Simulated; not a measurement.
# C6Sc2Al6, revPBE: a self-consistent calculation at fixed positions

Program: an electronic-structure code (development build), plane waves with its own PAW datasets. The cell is strained, with displaced atoms. It was generated, and needn't be a real material.

## Input

Lengths are in Å, energies in eV and positions fractional. Keys for the starting density, mixing and convergence are left out.

```yaml
crystal:
  lattice:
    - [3.343218, -0.030218, -0.056515]
    - [-1.697778, 3.000986, 0.039261]
    - [-0.282593, 0.063532, 16.69425]
  atoms:
    - { symbol: C, position: [0.356745, 0.682838, 0.251192] }
    - { symbol: C, position: [0.634435, 0.292692, 0.739564] }
    - { symbol: C, position: [0.30002, 0.610639, 0.591136] }
    - { symbol: C, position: [0.68763, 0.296705, 0.087918] }
    - { symbol: C, position: [0.285425, 0.676655, 0.908361] }
    - { symbol: C, position: [0.660055, 0.335885, 0.409554] }
    - { symbol: Sc, position: [0.971629, 0.992107, 0.999506] }
    - { symbol: Sc, position: [0.992152, 0.945173, 0.503346] }
    - { symbol: Al, position: [0.382707, 0.684674, 0.129921] }
    - { symbol: Al, position: [0.588479, 0.327718, 0.635024] }
    - { symbol: Al, position: [0.284333, 0.638665, 0.365235] }
    - { symbol: Al, position: [0.733708, 0.345152, 0.859855] }
    - { symbol: Al, position: [0.350504, 0.652325, 0.760311] }
    - { symbol: Al, position: [0.739692, 0.364682, 0.247147] }
kpoints:
  mp_grid: { grid: [6, 6, 1], shift: [0.0, 0.5, 0.0] }
magnetization:
  spin_polarized: false
scf:
  occupations: { method: fermi_dirac, width: 0.0219 }
  lower_state_search: "off"
hamiltonian:
  pseudopotentials: { kind: paw }
  xc: revpbe
basis:
  ecutwfc: 420
```

## Result

- Free energy: -9027.9769 eV per cell, -644.8555 eV per atom (its zero depends on the PAW datasets)
- Energy extrapolated to zero smearing: -9027.9743 eV per cell
- Valence electrons: 64
- k-points at the start of the run: 18
- Spin: not polarised

Electrons near each atom are the smooth valence density's integral over a sphere (radii in Å: C 1.06, Sc 1.40, Al 1.40). The spheres may overlap, only waves up to 11 Å⁻¹ are summed, and the values aren't ionic charges.

| Atom | Electrons |
|---|---|
| C 1 | 4.20 |
| C 2 | 4.23 |
| C 3 | 3.87 |
| C 4 | 3.85 |
| C 5 | 3.86 |
| C 6 | 3.80 |
| Sc 7 | 9.67 |
| Sc 8 | 9.65 |
| Al 9 | 2.84 |
| Al 10 | 3.32 |
| Al 11 | 2.92 |
| Al 12 | 3.06 |
| Al 13 | 2.92 |
| Al 14 | 3.01 |

Long-wave Fourier components of the smooth valence density, as its integral over the cell times exp(-iG·r), in electrons:

| h k l | d, Å | Re | Im |
|---|---|---|---|
| 0 0 1 | 16.687 | -0.06 | 0.46 |
| 0 0 2 | 8.343 | 12.9 | -0.55 |
| 0 0 3 | 5.562 | 0.51 | 0.44 |
| 0 0 4 | 4.172 | 11.6 | -0.52 |
| 0 0 5 | 3.337 | -0.55 | 0.14 |
| 0 1 0 | 2.986 | 3.71 | 1.61 |
| 0 1 1 | 2.942 | 2.38 | -1.33 |
| 1 -1 0 | 2.938 | 2.43 | -0.64 |
| 0 1 -1 | 2.935 | 0.85 | -1.22 |
| 1 -1 -1 | 2.910 | -2.11 | 2.57 |
| 1 0 0 | 2.894 | 4.46 | 0.88 |
| 1 -1 1 | 2.877 | -0.63 | 2.95 |
| 1 0 -1 | 2.864 | -0.12 | 0.70 |
| 1 0 1 | 2.839 | 1.28 | 1.23 |

This state isn't known to be the ground state.
